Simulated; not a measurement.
# La2GeMgO6, a composed functional: a self-consistent calculation at fixed positions

Program: an electronic-structure code (development build), plane waves with its own PAW datasets. The cell is strained, with displaced atoms. It was generated, and needn't be a real material.

## Input

Lengths are in Å, energies in eV and positions fractional. Keys for the starting density, mixing and convergence are left out.

```yaml
crystal:
  lattice:
    - [2.614347, 1.47818, 4.344672]
    - [-2.806264, 1.530747, 4.444899]
    - [-0.050435, -2.982614, 4.385362]
  atoms:
    - { symbol: La, position: [0.77169, 0.732002, 0.776332] }
    - { symbol: Ge, position: [0.500691, 0.522866, 0.507383] }
    - { symbol: Mg, position: [0.997116, 0.024529, 0.998945] }
    - { symbol: O, position: [0.68354, 0.283738, 0.786647] }
    - { symbol: O, position: [0.789662, 0.695652, 0.245546] }
    - { symbol: O, position: [0.224829, 0.78631, 0.699488] }
    - { symbol: O, position: [0.170974, 0.338784, 0.754574] }
    - { symbol: O, position: [0.788488, 0.207799, 0.283035] }
    - { symbol: O, position: [0.374813, 0.745943, 0.185855] }
    - { symbol: La, position: [0.234306, 0.236992, 0.262465] }
kpoints:
  mp_grid: { grid: [4, 4, 4], shift: [0.0, 0.5, 0.0] }
magnetization:
  spin_polarized: false
scf:
  occupations: { method: methfessel_paxton, width: 0.0103 }
  lower_state_search: "off"
hamiltonian:
  pseudopotentials: { kind: paw }
  xc: { exchange: { rpbe: 0.42, rpw86: 0.58 }, correlation: pbe }
basis:
  ecutwfc: 420
```

## Result

- Free energy: -22258.5120 eV per cell, -2225.8512 eV per atom (its zero depends on the PAW datasets)
- Energy extrapolated to zero smearing: -22258.5120 eV per cell
- Valence electrons: 82
- k-points at the start of the run: 32
- Spin: not polarised

Electrons near each atom are the smooth valence density's integral over a sphere (radii in Å: La 1.40, Ge 1.40, Mg 1.40, O 0.95). The spheres may overlap, only waves up to 11 Å⁻¹ are summed, and the values aren't ionic charges.

| Atom | Electrons |
|---|---|
| La 1 | 8.61 |
| Ge 2 | 15.70 |
| Mg 3 | 10.62 |
| O 4 | 5.88 |
| O 5 | 5.91 |
| O 6 | 5.90 |
| O 7 | 5.88 |
| O 8 | 5.83 |
| O 9 | 5.94 |
| La 10 | 8.34 |

Long-wave Fourier components of the smooth valence density, as its integral over the cell times exp(-iG·r), in electrons:

| h k l | d, Å | Re | Im |
|---|---|---|---|
| 0 1 0 | 4.456 | -6.54 | 1.03 |
| 1 1 1 | 4.389 | -9.97 | 1.34 |
| 1 0 0 | 4.301 | -1.40 | 1.79 |
| 0 0 1 | 4.242 | -1.57 | 0.65 |
| 0 1 1 | 3.823 | 14.9 | -4.72 |
| 1 0 1 | 3.755 | 16.3 | 3.43 |
| 1 1 0 | 3.714 | 15.8 | -6.31 |
| 1 2 1 | 2.736 | 14.3 | -6.73 |
| 1 -1 0 | 2.708 | 13.8 | 4.03 |
| 1 1 2 | 2.650 | 14.2 | -3.66 |
| 0 1 -1 | 2.640 | 13.3 | 1.45 |
| 2 1 1 | 2.640 | 15.6 | -1.89 |
| 1 0 -1 | 2.597 | 10.6 | -0.38 |
| 0 2 1 | 2.344 | -13.3 | 2.30 |

This state isn't known to be the ground state.
